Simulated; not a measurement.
# Mg2S2O8, a composed functional: a self-consistent calculation at fixed positions

Program: an electronic-structure code (development build), plane waves with its own PAW datasets. The cell is disordered. It was generated, and needn't be a real material.

## Input

Lengths are in Å, energies in eV and positions fractional. Keys for the starting density, mixing and convergence are left out.

```yaml
crystal:
  lattice:
    - [5.806693, -0.507805, -1.142599]
    - [0.026513, 4.620074, -0.69156]
    - [-0.550256, -0.561527, 5.455598]
  atoms:
    - { symbol: Mg, position: [0.534747, 0.112931, 0.845605] }
    - { symbol: Mg, position: [0.035174, 0.996903, 0.476137] }
    - { symbol: S, position: [0.239281, 0.583798, 0.720966] }
    - { symbol: S, position: [0.723591, 0.633919, 0.594238] }
    - { symbol: O, position: [0.250924, 0.382721, 0.04708] }
    - { symbol: O, position: [0.352836, 0.740301, 0.338292] }
    - { symbol: O, position: [0.93353, 0.732678, 0.011147] }
    - { symbol: O, position: [0.935536, 0.303255, 0.163662] }
    - { symbol: O, position: [0.223008, 0.000549, 0.121499] }
    - { symbol: O, position: [0.562785, 0.03754, 0.287367] }
    - { symbol: O, position: [0.9112, 0.330613, 0.814952] }
    - { symbol: O, position: [0.37997, 0.350008, 0.402536] }
kpoints:
  mp_grid: { grid: [3, 4, 4], shift: [0.0, 0.0, 0.5] }
magnetization:
  spin_polarized: false
scf:
  occupations: { method: fermi_dirac }
  lower_state_search: "off"
hamiltonian:
  pseudopotentials: { kind: paw }
  xc: { exchange: pbe, correlation: pbe }
basis:
  ecutwfc: 420
```

## Result

- Free energy: -10160.7818 eV per cell, -846.7318 eV per atom (its zero depends on the PAW datasets)
- Energy extrapolated to zero smearing: -10160.6130 eV per cell
- Valence electrons: 80
- k-points at the start of the run: 24
- Spin: not polarised

Electrons near each atom are the smooth valence density's integral over a sphere (radii in Å: Mg 1.40, S 1.32, O 0.95). The spheres may overlap, only waves up to 11 Å⁻¹ are summed, and the values aren't ionic charges.

| Atom | Electrons |
|---|---|
| Mg 1 | 8.63 |
| Mg 2 | 8.70 |
| S 3 | 5.08 |
| S 4 | 4.96 |
| O 5 | 5.31 |
| O 6 | 5.30 |
| O 7 | 5.30 |
| O 8 | 5.31 |
| O 9 | 5.27 |
| O 10 | 5.31 |
| O 11 | 5.34 |
| O 12 | 5.33 |

Long-wave Fourier components of the smooth valence density, as the integral over the cell of the density times exp(-iG·r), in electrons:

| h k l | d, Å | Re | Im |
|---|---|---|---|
| 1 0 0 | 5.656 | 2.85 | -9.51 |
| 0 0 1 | 5.091 | 2.81 | -5.74 |
| 1 0 -1 | 4.523 | 12.6 | -0.14 |
| 0 1 0 | 4.488 | 6.37 | -8.06 |
| 0 1 -1 | 3.943 | -3.59 | -0.49 |
| 1 -1 0 | 3.759 | -4.18 | -1.05 |
| 1 1 -1 | 3.435 | -8.51 | 6.22 |
| 1 0 1 | 3.319 | -5.49 | 1.19 |
| 1 1 0 | 3.314 | -2.24 | 3.16 |
| 1 -1 1 | 3.066 | -8.68 | -6.27 |
| 0 1 1 | 2.986 | -1.35 | -10.5 |
| 1 -1 -1 | 2.984 | -12.9 | 2.08 |
| 2 0 -1 | 2.866 | -6.48 | 0.84 |
| 2 0 0 | 2.828 | 9.52 | 6.66 |

This state isn't known to be the ground state.
